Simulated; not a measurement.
# F6TiRb2K, a composed functional: a self-consistent calculation at fixed positions

Program: an electronic-structure code (development build), plane waves with its own PAW datasets. The cell matches entry 1540114 of the Crystallography Open Database, at 1.044 times its volume per atom.

## Input

Lengths are in Å, energies in eV and positions fractional. Keys for the starting density, mixing and convergence are left out.

```yaml
crystal:
  lattice:
    - [0.0, 4.519016, 4.519016]
    - [4.519016, 0.0, 4.519016]
    - [4.519016, 4.519016, 0.0]
  atoms:
    - { symbol: F, position: [0.7807, 0.2193, 0.2193] }
    - { symbol: F, position: [0.2193, 0.7807, 0.2193] }
    - { symbol: F, position: [0.2193, 0.7807, 0.7807] }
    - { symbol: F, position: [0.7807, 0.2193, 0.7807] }
    - { symbol: F, position: [0.2193, 0.2193, 0.7807] }
    - { symbol: F, position: [0.7807, 0.7807, 0.2193] }
    - { symbol: Ti, position: [0.0, 0.0, 0.0] }
    - { symbol: Rb, position: [0.25, 0.25, 0.25] }
    - { symbol: Rb, position: [0.75, 0.75, 0.75] }
    - { symbol: K, position: [0.5, 0.5, 0.5] }
kpoints:
  mp_grid: { grid: [4, 4, 4], shift: [0.0, 0.0, 0.0] }
magnetization:
  spin_polarized: false
scf:
  occupations: { method: fermi_dirac }
  lower_state_search: "off"
hamiltonian:
  pseudopotentials: { kind: paw }
  xc: { exchange: { rpbe: 0.2, slater: 0.8 }, correlation: pbe }
basis:
  ecutwfc: 420
```

## Result

- Free energy: -14997.6366 eV per cell, -1499.7637 eV per atom (its zero depends on the PAW datasets)
- Energy extrapolated to zero smearing: -14997.5038 eV per cell
- Valence electrons: 81
- k-points at the start of the run: 8
- Spin: not polarised

Electrons near each atom are the smooth valence density's integral over a sphere (radii in Å: F 0.96, Ti 1.40, Rb 1.40, K 1.40). The spheres may overlap, only waves up to 11 Å⁻¹ are summed, and the values aren't ionic charges.

| Atom | Electrons |
|---|---|
| F 1 | 6.67 |
| F 2 | 6.67 |
| F 3 | 6.67 |
| F 4 | 6.67 |
| F 5 | 6.67 |
| F 6 | 6.67 |
| Ti 7 | 11.63 |
| Rb 8 | 7.42 |
| Rb 9 | 7.42 |
| K 10 | 7.91 |

Long-wave Fourier components of the smooth valence density, as its integral over the cell times exp(-iG·r), in electrons:

| h k l | d, Å | Re | Im |
|---|---|---|---|
| 0 0 1 | 5.218 | 10.1 | 0.00 |
| 0 1 0 | 5.218 | 10.1 | 0.00 |
| 1 0 0 | 5.218 | 10.1 | 0.00 |
| 1 1 1 | 5.218 | 10.1 | 0.00 |
| 0 1 1 | 4.519 | 17.4 | 0.00 |
| 1 0 1 | 4.519 | 17.4 | 0.00 |
| 1 1 0 | 4.519 | 17.4 | 0.00 |
| 0 1 -1 | 3.195 | 12.2 | 0.00 |
| 1 0 -1 | 3.195 | 12.2 | 0.00 |
| 1 1 2 | 3.195 | 12.2 | 0.00 |
| 1 2 1 | 3.195 | 12.2 | 0.00 |
| 1 -1 0 | 3.195 | 12.2 | 0.00 |
| 2 1 1 | 3.195 | 12.2 | 0.00 |
| 0 1 2 | 2.725 | 0.35 | 0.00 |

This state isn't known to be the ground state.
